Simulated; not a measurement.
# NdBr3Cs, LDA +U with spin-orbit coupling: a self-consistent calculation at fixed positions

Program: an electronic-structure code (development build), plane waves with its own PAW datasets. The cell is a known structure type with other elements put in, at an estimated volume. It was generated, and needn't be a real material.

## Input

Lengths are in Å, energies in eV and positions fractional. Keys for the starting density, mixing and convergence are left out.

```yaml
crystal:
  lattice:
    - [6.17333571, 0.0, 0.0]
    - [0.0, 6.17333571, 0.0]
    - [0.0, 0.0, 6.17333571]
  atoms:
    - { symbol: Nd, position: [0.0, 0.0, 0.0] }
    - { symbol: Br, position: [0.5, 0.0, 0.0] }
    - { symbol: Br, position: [0.0, 0.5, 0.0] }
    - { symbol: Br, position: [0.0, 0.0, 0.5] }
    - { symbol: Cs, position: [0.5, 0.5, 0.5] }
kpoints:
  mp_grid: { grid: [3, 3, 3], shift: [0.0, 0.0, 0.0] }
magnetization:
  noncollinear: true
  spin_orbit: true
scf:
  occupations: { method: fermi_dirac }
hamiltonian:
  pseudopotentials: { kind: paw_fr }
  xc: lda
  hubbard:
    projectors: all-electron-ortho-atomic
    sites: [{ species: Nd, l: f, u_eff: 7.21 }]
basis:
  ecutwfc: 420
```

## Result

- Free energy: -20748.0897 eV per cell, -4149.6179 eV per atom (its zero depends on the PAW datasets)
- Energy extrapolated to zero smearing: -20748.0869 eV per cell
- Valence electrons: 44
- k-points at the start of the run: 14 (the crystal's symmetry wasn't imposed)
- Spin: spinor wavefunctions, with every site's spin moment under 0.01 μB

Electrons near each atom are the smooth valence density's integral over a sphere (radii in Å: Nd 1.40, Br 1.40, Cs 1.40). The spheres may overlap, only waves up to 11 Å⁻¹ are summed, and the values aren't ionic charges.

| Atom | Electrons |
|---|---|
| Nd 1 | 11.62 |
| Br 2 | 6.07 |
| Br 3 | 6.06 |
| Br 4 | 6.06 |
| Cs 5 | 6.64 |

Eigenvalues of the Hubbard occupation matrices (spin and orbital together):

- Nd 1 4f: 0.00 0.00 0.00 0.00 0.00 0.00 0.00 0.00 0.00 0.00 0.98 0.98 0.98 0.98

Long-wave Fourier components of the smooth valence density, as its integral over the cell times exp(-iG·r), in electrons:

| h k l | d, Å | Re | Im |
|---|---|---|---|
| 0 0 1 | 6.173 | 10.5 | 0.00 |
| 0 1 0 | 6.173 | 10.5 | 0.00 |
| 1 0 0 | 6.173 | 10.5 | 0.00 |
| 0 1 1 | 4.365 | 9.77 | 0.00 |
| 0 1 -1 | 4.365 | 9.77 | 0.00 |
| 1 0 1 | 4.365 | 9.76 | 0.00 |
| 1 0 -1 | 4.365 | 9.76 | 0.00 |
| 1 1 0 | 4.365 | 9.76 | 0.00 |
| 1 -1 0 | 4.365 | 9.76 | 0.00 |
| 1 1 1 | 3.564 | -7.28 | 0.00 |
| 1 1 -1 | 3.564 | -7.28 | 0.00 |
| 1 -1 1 | 3.564 | -7.28 | 0.00 |
| 1 -1 -1 | 3.564 | -7.28 | 0.00 |
| 0 0 2 | 3.087 | 19.3 | 0.00 |

A later search on this cell and these settings reached a lower state, so the state above isn't the ground state. An open f shell has many self-consistent states, and a run often ends in a higher one.
